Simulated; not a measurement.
# La2Pd2Ge6, PBE: a self-consistent calculation at fixed positions

Program: an electronic-structure code (development build), plane waves with its own PAW datasets. The cell is a known structure type with other elements put in, then strained and with its atoms displaced. It was generated, and needn't be a real material.

## Input

Lengths are in Å, energies in eV and positions fractional. Keys for the starting density, mixing and convergence are left out.

```yaml
crystal:
  lattice:
    - [3.153645, 5.420779, 0.008652]
    - [-3.142161, 5.414149, 0.001797]
    - [0.006375, 0.00561, 5.834444]
  atoms:
    - { symbol: La, position: [0.33886, 0.331189, 0.760823] }
    - { symbol: La, position: [0.652839, 0.676909, 0.231401] }
    - { symbol: Pd, position: [0.003853, 0.00355, 0.000817] }
    - { symbol: Pd, position: [0.010118, 0.995059, 0.509989] }
    - { symbol: Ge, position: [0.182515, 0.201886, 0.245658] }
    - { symbol: Ge, position: [0.821919, 0.405977, 0.746173] }
    - { symbol: Ge, position: [0.606549, 0.189016, 0.233116] }
    - { symbol: Ge, position: [0.812321, 0.802985, 0.748167] }
    - { symbol: Ge, position: [0.167134, 0.629365, 0.234651] }
    - { symbol: Ge, position: [0.387261, 0.797933, 0.769355] }
kpoints:
  mp_grid: { grid: [4, 4, 3], shift: [0.0, 0.5, 0.0] }
magnetization:
  spin_polarized: false
scf:
  occupations: { method: fermi_dirac }
  lower_state_search: "off"
hamiltonian:
  pseudopotentials: { kind: paw }
  xc: pbe
basis:
  ecutwfc: 420
```

## Result

- Free energy: -52220.5142 eV per cell, -5222.0514 eV per atom (its zero depends on the PAW datasets)
- Energy extrapolated to zero smearing: -52220.4157 eV per cell
- Valence electrons: 142
- k-points at the start of the run: 24
- Spin: not polarised

Electrons near each atom are the smooth valence density's integral over a sphere (radii in Å: La 1.40, Pd 1.40, Ge 1.40). The spheres may overlap, only waves up to 11 Å⁻¹ are summed, and the values aren't ionic charges.

| Atom | Electrons |
|---|---|
| La 1 | 8.29 |
| La 2 | 8.30 |
| Pd 3 | 17.60 |
| Pd 4 | 17.49 |
| Ge 5 | 13.03 |
| Ge 6 | 13.03 |
| Ge 7 | 12.95 |
| Ge 8 | 13.05 |
| Ge 9 | 13.01 |
| Ge 10 | 13.06 |

Long-wave Fourier components of the smooth valence density, as its integral over the cell times exp(-iG·r), in electrons:

| h k l | d, Å | Re | Im |
|---|---|---|---|
| 0 0 1 | 5.834 | 5.46 | 0.98 |
| 1 0 0 | 5.449 | 24.8 | -1.41 |
| 0 1 0 | 5.439 | 21.2 | 2.62 |
| 1 1 0 | 5.417 | 18.9 | -1.16 |
| 1 0 1 | 3.988 | -18.1 | -0.57 |
| 0 1 -1 | 3.980 | 17.1 | 1.86 |
| 1 0 -1 | 3.977 | 14.0 | -1.29 |
| 0 1 1 | 3.976 | -17.4 | -1.39 |
| 1 1 1 | 3.974 | 17.7 | 0.81 |
| 1 1 -1 | 3.966 | -16.8 | 0.07 |
| 1 -1 0 | 3.148 | 17.1 | -2.42 |
| 2 1 0 | 3.136 | 16.6 | -4.28 |
| 1 2 0 | 3.130 | 19.7 | 4.14 |
| 0 0 2 | 2.917 | -40.9 | -4.65 |

This state isn't known to be the ground state.
